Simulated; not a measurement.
# TaNi, HSE06: a self-consistent calculation at fixed positions

Program: an electronic-structure code (development build), plane waves with its own PAW datasets. The cell is a known structure type with other elements put in, then strained and with its atoms displaced. It was generated, and needn't be a real material.

## Input

Lengths are in Å, energies in eV and positions fractional. Keys for the starting density, mixing and convergence are left out.

```yaml
crystal:
  lattice:
    - [3.011979, -0.079658, -0.054435]
    - [-0.079658, 2.983253, 0.035779]
    - [-0.060744, 0.039925, 3.315829]
  atoms:
    - { symbol: Ta, position: [0.504947, 0.525873, 0.52752] }
    - { symbol: Ni, position: [0.977863, 0.04611, 0.977355], spin: 2.0 }
kpoints:
  mp_grid: { grid: [6, 6, 5], shift: [0, 0, 0] }
magnetization:
  spin_polarized: true
scf:
  occupations: { method: fermi_dirac, width: 0.1115 }
hamiltonian:
  pseudopotentials: { kind: paw }
  xc: hse06
basis:
  ecutwfc: 420
```

## Result

- Free energy: -15770.4959 eV per cell, -7885.2479 eV per atom (its zero depends on the PAW datasets)
- Energy extrapolated to zero smearing: -15770.4806 eV per cell
- Valence electrons: 31
- k-points at the start of the run: 92
- Spin: collinear
- Total spin moment of the cell: about 1.0 μB

Electrons near each atom are the smooth valence density's integral over a sphere (radii in Å: Ta 1.40, Ni 1.38). The spheres may overlap, only waves up to 11 Å⁻¹ are summed, and the values aren't ionic charges. The spin moments are the program's own, from other spheres that don't overlap.

| Atom | Electrons | Spin moment, μB |
|---|---|---|
| Ta 1 | 11.19 | 0.12 |
| Ni 2 | 17.98 | 0.85 |

Long-wave Fourier components of the smooth valence density, as its integral over the cell times exp(-iG·r), in electrons:

| h k l | d, Å | Re | Im |
|---|---|---|---|
| 0 0 1 | 3.313 | 6.91 | 3.32 |
| 1 0 0 | 3.007 | 7.03 | 2.12 |
| 0 1 0 | 2.979 | 6.69 | -2.86 |
| 1 0 -1 | 2.267 | 15.7 | 0.56 |
| 0 1 1 | 2.241 | 15.2 | -3.05 |
| 0 1 -1 | 2.191 | 14.2 | -4.66 |
| 1 0 1 | 2.189 | 14.7 | 2.31 |
| 1 -1 0 | 2.174 | 14.1 | 5.18 |
| 1 1 0 | 2.063 | 14.2 | -2.30 |
| 1 -1 -1 | 1.854 | 6.61 | 1.91 |
| 1 -1 1 | 1.784 | 5.26 | 5.17 |
| 1 1 -1 | 1.758 | 6.33 | -2.60 |
| 1 1 1 | 1.745 | 6.85 | 0.80 |
| 0 0 2 | 1.657 | 10.4 | 1.65 |

This state isn't known to be the ground state.
